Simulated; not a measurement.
# F6VHfCa2Ni2Ga4, r2SCAN: a self-consistent calculation at fixed positions

Program: an electronic-structure code (development build), plane waves with its own PAW datasets. The cell is a stack of two films. It was generated, and needn't be a real material.

## Input

Lengths are in Å, energies in eV and positions fractional. Keys for the starting density, mixing and convergence are left out.

```yaml
crystal:
  lattice:
    - [4.753501, 0.015927, 0.035179]
    - [-2.39327, -4.868367, -0.062143]
    - [0.085798, 0.104767, 11.803138]
  atoms:
    - { symbol: F, position: [0.883148, 0.697515, 0.283598] }
    - { symbol: F, position: [0.224491, 0.362052, 0.052815] }
    - { symbol: F, position: [0.727739, 0.870166, 0.049113] }
    - { symbol: F, position: [0.406267, 0.199027, 0.283808] }
    - { symbol: F, position: [0.229551, 0.865937, 0.056708] }
    - { symbol: F, position: [0.868508, 0.198446, 0.283151] }
    - { symbol: V, position: [0.055597, 0.036576, 0.166918] }
    - { symbol: Hf, position: [0.729654, 0.372541, 0.390162] }
    - { symbol: Ca, position: [0.295963, 0.479293, 0.780058] }
    - { symbol: Ca, position: [0.173482, 0.236588, 0.533843] }
    - { symbol: Ni, position: [0.454609, 0.795719, 0.53566] }
    - { symbol: Ni, position: [0.030393, 0.925338, 0.783076] }
    - { symbol: Ga, position: [0.574449, 0.035157, 0.881858] }
    - { symbol: Ga, position: [0.89407, 0.678329, 0.628159] }
    - { symbol: Ga, position: [0.901221, 0.689588, 0.938886] }
    - { symbol: Ga, position: [0.567985, 0.032348, 0.686081] }
kpoints:
  mp_grid: { grid: [4, 4, 2], shift: [0.5, 0.5, 0.0] }
magnetization:
  spin_polarized: false
scf:
  occupations: { method: gaussian, width: 0.0169 }
  lower_state_search: "off"
hamiltonian:
  pseudopotentials: { kind: paw }
  xc: r2scan
total_charge: 1
basis:
  ecutwfc: 500
```

## Result

- Free energy: -54014.7572 eV per cell, -3375.9223 eV per atom (its zero depends on the PAW datasets)
- Energy extrapolated to zero smearing: -54014.7557 eV per cell
- Valence electrons: 188
- k-points at the start of the run: 16
- Spin: not polarised

Electrons near each atom are the smooth valence density's integral over a sphere (radii in Å: F 0.96, V 1.40, Hf 1.40, Ca 1.40, Ni 1.38, Ga 1.40). The spheres may overlap, only waves up to 11 Å⁻¹ are summed, and the values aren't ionic charges.

| Atom | Electrons |
|---|---|
| F 1 | 6.74 |
| F 2 | 6.63 |
| F 3 | 6.74 |
| F 4 | 6.84 |
| F 5 | 6.74 |
| F 6 | 6.86 |
| V 7 | 12.19 |
| Hf 8 | 24.41 |
| Ca 9 | 8.47 |
| Ca 10 | 8.57 |
| Ni 11 | 17.66 |
| Ni 12 | 17.94 |
| Ga 13 | 11.90 |
| Ga 14 | 12.18 |
| Ga 15 | 12.19 |
| Ga 16 | 12.40 |

Long-wave Fourier components of the smooth valence density, as its integral over the cell times exp(-iG·r), in electrons:

| h k l | d, Å | Re | Im |
|---|---|---|---|
| 0 0 1 | 11.801 | -11.6 | 12.7 |
| 0 0 2 | 5.900 | -3.25 | 7.10 |
| 0 1 0 | 4.860 | 26.2 | 10.2 |
| 0 1 -1 | 4.522 | 50.7 | -6.21 |
| 0 1 1 | 4.465 | -11.3 | 28.3 |
| 1 -1 0 | 4.281 | -0.63 | -21.6 |
| 1 0 0 | 4.259 | 10.6 | 17.6 |
| 1 -1 1 | 4.052 | 11.6 | -1.59 |
| 1 0 1 | 4.013 | 29.7 | -18.4 |
| 1 0 -1 | 3.999 | 9.59 | -7.00 |
| 1 -1 -1 | 3.997 | 28.8 | 2.39 |
| 0 0 3 | 3.934 | 5.68 | -2.08 |
| 0 1 -2 | 3.785 | -37.3 | 33.5 |
| 0 1 2 | 3.719 | 5.28 | -1.74 |

This state isn't known to be the ground state.
